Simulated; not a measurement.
# Te4OI2, PBE with spin-orbit coupling: a self-consistent calculation at fixed positions

Program: an electronic-structure code (development build), plane waves with its own PAW datasets. The cell is a known structure type with other elements put in, at an estimated volume. It was generated, and needn't be a real material.

## Input

Lengths are in Å, energies in eV and positions fractional. Keys for the starting density, mixing and convergence are left out.

```yaml
crystal:
  lattice:
    - [0.0, 5.219482, 0.0]
    - [5.219482, 0.0, 0.0]
    - [2.609741, 2.609741, -8.383127]
  atoms:
    - { symbol: Te, position: [0.5, 0.0, 0.0] }
    - { symbol: Te, position: [0.0, 0.5, 0.0] }
    - { symbol: Te, position: [0.1553, 0.1553, 0.6894] }
    - { symbol: Te, position: [0.8447, 0.8447, 0.3106] }
    - { symbol: O, position: [0.0, 0.0, 0.0] }
    - { symbol: I, position: [0.3539, 0.3539, 0.2922] }
    - { symbol: I, position: [0.6461, 0.6461, 0.7078] }
kpoints:
  mp_grid: { grid: [4, 4, 2], shift: [0.5, 0.5, 0.0] }
magnetization:
  noncollinear: true
  spin_orbit: true
scf:
  occupations: { method: gaussian, width: 0.0954 }
hamiltonian:
  pseudopotentials: { kind: paw_fr }
  xc: pbe
basis:
  ecutwfc: 420
```

## Result

- Free energy: -43524.6010 eV per cell, -6217.8001 eV per atom (its zero depends on the PAW datasets)
- Energy extrapolated to zero smearing: -43524.5807 eV per cell
- Valence electrons: 104
- k-points at the start of the run: 12
- Spin: spinor wavefunctions, with every site's spin moment under 0.01 μB

Electrons near each atom are the smooth valence density's integral over a sphere (radii in Å: Te 1.40, O 0.95, I 1.40). The spheres may overlap, only waves up to 11 Å⁻¹ are summed, and the values aren't ionic charges.

| Atom | Electrons |
|---|---|
| Te 1 | 13.79 |
| Te 2 | 13.79 |
| Te 3 | 13.79 |
| Te 4 | 13.79 |
| O 5 | 5.39 |
| I 6 | 14.92 |
| I 7 | 14.92 |

Long-wave Fourier components of the smooth valence density, as its integral over the cell times exp(-iG·r), in electrons:

| h k l | d, Å | Re | Im |
|---|---|---|---|
| 0 0 1 | 8.383 | 16.0 | 0.00 |
| 0 1 0 | 4.984 | 2.96 | 0.00 |
| 0 1 1 | 4.984 | 2.96 | 0.00 |
| 1 0 0 | 4.984 | 2.96 | 0.00 |
| 1 0 1 | 4.984 | 2.96 | 0.00 |
| 0 0 2 | 4.192 | -10.4 | 0.00 |
| 0 1 2 | 3.815 | 5.38 | 0.00 |
| 0 1 -1 | 3.815 | 5.37 | 0.00 |
| 1 0 2 | 3.815 | 5.38 | 0.00 |
| 1 0 -1 | 3.815 | 5.37 | 0.00 |
| 1 1 1 | 3.691 | 28.2 | 0.00 |
| 1 -1 0 | 3.691 | 28.2 | 0.00 |
| 1 1 0 | 3.378 | -29.1 | 0.00 |
| 1 1 2 | 3.378 | -29.2 | 0.00 |

This state isn't known to be the ground state.
